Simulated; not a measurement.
# O4P4H2Li2, PBE: a self-consistent calculation at fixed positions

Program: an electronic-structure code (development build), plane waves with its own PAW datasets. The cell is a known structure type with other elements put in, then strained and with its atoms displaced. It was generated, and needn't be a real material.

## Input

Lengths are in Å, energies in eV and positions fractional. Keys for the starting density, mixing and convergence are left out.

```yaml
crystal:
  lattice:
    - [3.782721, -0.025158, -0.124984]
    - [1.059746, 5.439555, -0.050954]
    - [0.214548, 1.839633, 7.878603]
  atoms:
    - { symbol: O, position: [0.893071, 0.82165, 0.708471] }
    - { symbol: O, position: [0.077015, 0.205107, 0.265115] }
    - { symbol: O, position: [0.577604, 0.27252, 0.652477] }
    - { symbol: O, position: [0.408052, 0.751446, 0.362018] }
    - { symbol: P, position: [0.826935, 0.053479, 0.756091] }
    - { symbol: P, position: [0.200659, 0.921472, 0.247237] }
    - { symbol: P, position: [0.918029, 0.111266, 0.94577] }
    - { symbol: P, position: [0.083736, 0.889944, 0.062124] }
    - { symbol: H, position: [0.855092, 0.33184, 0.942978] }
    - { symbol: H, position: [0.125182, 0.684698, 0.050649] }
    - { symbol: Li, position: [0.482511, 0.678533, 0.624094] }
    - { symbol: Li, position: [0.55781, 0.342325, 0.364721] }
kpoints:
  mp_grid: { grid: [5, 4, 3], shift: [0.0, 0.0, 0.0] }
magnetization:
  spin_polarized: false
scf:
  occupations: { method: fermi_dirac }
  lower_state_search: "off"
hamiltonian:
  pseudopotentials: { kind: paw }
  xc: pbe
basis:
  ecutwfc: 420
```

## Result

- Free energy: -5708.8085 eV per cell, -475.7340 eV per atom (its zero depends on the PAW datasets)
- Energy extrapolated to zero smearing: -5708.7743 eV per cell
- Valence electrons: 52
- k-points at the start of the run: 31
- Spin: not polarised

Electrons near each atom are the smooth valence density's integral over a sphere (radii in Å: O 0.95, P 1.39, H 0.66, Li 1.40). The spheres may overlap, only waves up to 11 Å⁻¹ are summed, and the values aren't ionic charges.

| Atom | Electrons |
|---|---|
| O 1 | 6.00 |
| O 2 | 5.77 |
| O 3 | 5.90 |
| O 4 | 6.15 |
| P 5 | 9.12 |
| P 6 | 9.29 |
| P 7 | 7.41 |
| P 8 | 7.62 |
| H 9 | 0.95 |
| H 10 | 1.02 |
| Li 11 | 2.78 |
| Li 12 | 2.56 |

Long-wave Fourier components of the smooth valence density, as its integral over the cell times exp(-iG·r), in electrons:

| h k l | d, Å | Re | Im |
|---|---|---|---|
| 0 0 1 | 7.887 | -2.62 | -0.15 |
| 0 1 0 | 5.308 | 12.1 | 0.30 |
| 0 1 1 | 4.947 | 6.35 | -1.03 |
| 0 1 -1 | 4.006 | 4.78 | -1.57 |
| 0 0 2 | 3.943 | -12.0 | -1.50 |
| 1 0 0 | 3.715 | 3.66 | 0.74 |
| 0 1 2 | 3.572 | -4.39 | 1.13 |
| 1 0 -1 | 3.427 | 24.9 | 0.39 |
| 1 1 0 | 3.360 | 14.3 | -0.74 |
| 1 0 1 | 3.298 | -2.10 | -1.18 |
| 1 1 1 | 3.205 | -14.9 | -0.21 |
| 1 1 -1 | 2.988 | 14.0 | 0.35 |
| 0 1 -2 | 2.872 | -3.51 | 1.81 |
| 1 -1 0 | 2.802 | 4.12 | 0.53 |

This state isn't known to be the ground state.
